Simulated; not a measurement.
# Cr2O6Ca2, PBE: a self-consistent calculation at fixed positions

Program: an electronic-structure code (development build), plane waves with its own PAW datasets. The cell is a known structure type with other elements put in, at an estimated volume. It was generated, and needn't be a real material.

## Input

Lengths are in Å, energies in eV and positions fractional. Keys for the starting density, mixing and convergence are left out.

```yaml
crystal:
  lattice:
    - [0.0, 3.92760509, 3.92760509]
    - [3.92760509, 0.0, 3.92760509]
    - [3.92760509, 3.92760509, 0.0]
  atoms:
    - { symbol: Cr, position: [0.0, 0.0, 0.0], spin: 3.0 }
    - { symbol: Cr, position: [0.5, 0.5, 0.5], spin: -3.0 }
    - { symbol: O, position: [0.75, 0.25, 0.25] }
    - { symbol: O, position: [0.25, 0.75, 0.75] }
    - { symbol: O, position: [0.25, 0.75, 0.25] }
    - { symbol: O, position: [0.75, 0.25, 0.75] }
    - { symbol: O, position: [0.25, 0.25, 0.75] }
    - { symbol: O, position: [0.75, 0.75, 0.25] }
    - { symbol: Ca, position: [0.25, 0.25, 0.25] }
    - { symbol: Ca, position: [0.75, 0.75, 0.75] }
kpoints:
  mp_grid: { grid: [4, 4, 4], shift: [0.0, 0.0, 0.0] }
magnetization:
  spin_polarized: true
scf:
  occupations: { method: fermi_dirac, width: 0.0515 }
hamiltonian:
  pseudopotentials: { kind: paw }
  xc: pbe
basis:
  ecutwfc: 420
```

## Result

- Free energy: -13801.8541 eV per cell, -1380.1854 eV per atom (its zero depends on the PAW datasets)
- Energy extrapolated to zero smearing: -13801.8195 eV per cell
- Valence electrons: 84
- k-points at the start of the run: 8
- Spin: collinear
- Total spin moment of the cell: about 0.0 μB

Electrons near each atom are the smooth valence density's integral over a sphere (radii in Å: Cr 1.40, O 0.95, Ca 1.40). The spheres may overlap, only waves up to 11 Å⁻¹ are summed, and the values aren't ionic charges. The spin moments are the program's own, from other spheres that don't overlap.

| Atom | Electrons | Spin moment, μB |
|---|---|---|
| Cr 1 | 14.15 | 1.56 |
| Cr 2 | 14.15 | -1.56 |
| O 3 | 5.64 | 0.00 |
| O 4 | 5.64 | 0.00 |
| O 5 | 5.64 | 0.00 |
| O 6 | 5.64 | 0.00 |
| O 7 | 5.64 | 0.00 |
| O 8 | 5.64 | 0.00 |
| Ca 9 | 8.29 | 0.00 |
| Ca 10 | 8.29 | 0.00 |

Long-wave Fourier components of the smooth valence density, as the integral over the cell of the density times exp(-iG·r), in electrons:

| h k l | d, Å | Re | Im |
|---|---|---|---|
| 0 1 1 | 3.928 | 18.0 | 0.00 |
| 1 0 1 | 3.928 | 18.0 | 0.00 |
| 1 1 0 | 3.928 | 18.0 | 0.00 |
| 0 1 -1 | 2.777 | 19.3 | 0.00 |
| 1 0 -1 | 2.777 | 19.3 | 0.00 |
| 1 1 2 | 2.777 | 19.3 | 0.00 |
| 1 2 1 | 2.777 | 19.3 | 0.00 |
| 1 -1 0 | 2.777 | 19.3 | 0.00 |
| 2 1 1 | 2.777 | 19.3 | 0.00 |
| 0 0 2 | 2.268 | -14.7 | 0.00 |
| 0 2 0 | 2.268 | -14.7 | 0.00 |
| 2 0 0 | 2.268 | -14.7 | 0.00 |
| 2 2 2 | 2.268 | -14.7 | 0.00 |
| 0 2 2 | 1.964 | 37.3 | 0.00 |

This state isn't known to be the ground state.
